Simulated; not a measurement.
# H2, r2SCAN: a self-consistent calculation at fixed positions

Program: an electronic-structure code (development build), plane waves with its own PAW datasets. The system is an isolated atom, molecule or cluster in a periodic box.

## Input

Lengths are in Å, energies in eV and positions fractional. Keys for the starting density, mixing and convergence are left out.

```yaml
crystal:
  lattice:
    - [9.533392, 0.0, 0.0]
    - [0.0, 9.533392, 0.0]
    - [0.0, 0.0, 9.533392]
  atoms:
    - { symbol: H, position: [0.5, 0.5, 0.466147559], spin: 2.0 }
    - { symbol: H, position: [0.5, 0.5, 0.533852441], spin: 2.0 }
kpoints:
  mp_grid: { grid: [1, 1, 1], shift: [0.0, 0.0, 0.0] }
magnetization:
  spin_polarized: true
scf:
  occupations: { method: fermi_dirac, width: 0.0432 }
hamiltonian:
  pseudopotentials: { kind: paw }
  xc: r2scan
basis:
  ecutwfc: 500
```

## Result

- Free energy: -31.6837 eV per cell, -15.8419 eV per atom (its zero depends on the PAW datasets)
- Energy extrapolated to zero smearing: -31.6837 eV per cell
- Valence electrons: 2
- k-points at the start of the run: 1
- Spin: collinear, with every site's spin moment under 0.01 μB

Electrons near each atom are the smooth valence density's integral over a sphere (radii in Å: H 0.66). The spheres may overlap, only waves up to 11 Å⁻¹ are summed, and the values aren't ionic charges.

| Atom | Electrons |
|---|---|
| H 1 | 0.90 |
| H 2 | 0.90 |

Long-wave Fourier components of the smooth valence density, as its integral over the cell times exp(-iG·r), in electrons:

| h k l | d, Å | Re | Im |
|---|---|---|---|
| 0 0 1 | 9.533 | -1.89 | 0.00 |
| 0 1 0 | 9.533 | -1.92 | 0.00 |
| 1 0 0 | 9.533 | -1.92 | 0.00 |
| 0 1 1 | 6.741 | 1.81 | 0.00 |
| 0 1 -1 | 6.741 | 1.81 | 0.00 |
| 1 0 1 | 6.741 | 1.81 | 0.00 |
| 1 0 -1 | 6.741 | 1.81 | 0.00 |
| 1 1 0 | 6.741 | 1.84 | 0.00 |
| 1 -1 0 | 6.741 | 1.84 | 0.00 |
| 1 1 1 | 5.504 | -1.74 | 0.00 |
| 1 1 -1 | 5.504 | -1.74 | 0.00 |
| 1 -1 1 | 5.504 | -1.74 | 0.00 |
| 1 -1 -1 | 5.504 | -1.74 | 0.00 |
| 0 0 2 | 4.767 | 1.61 | 0.00 |

This state isn't known to be the ground state.
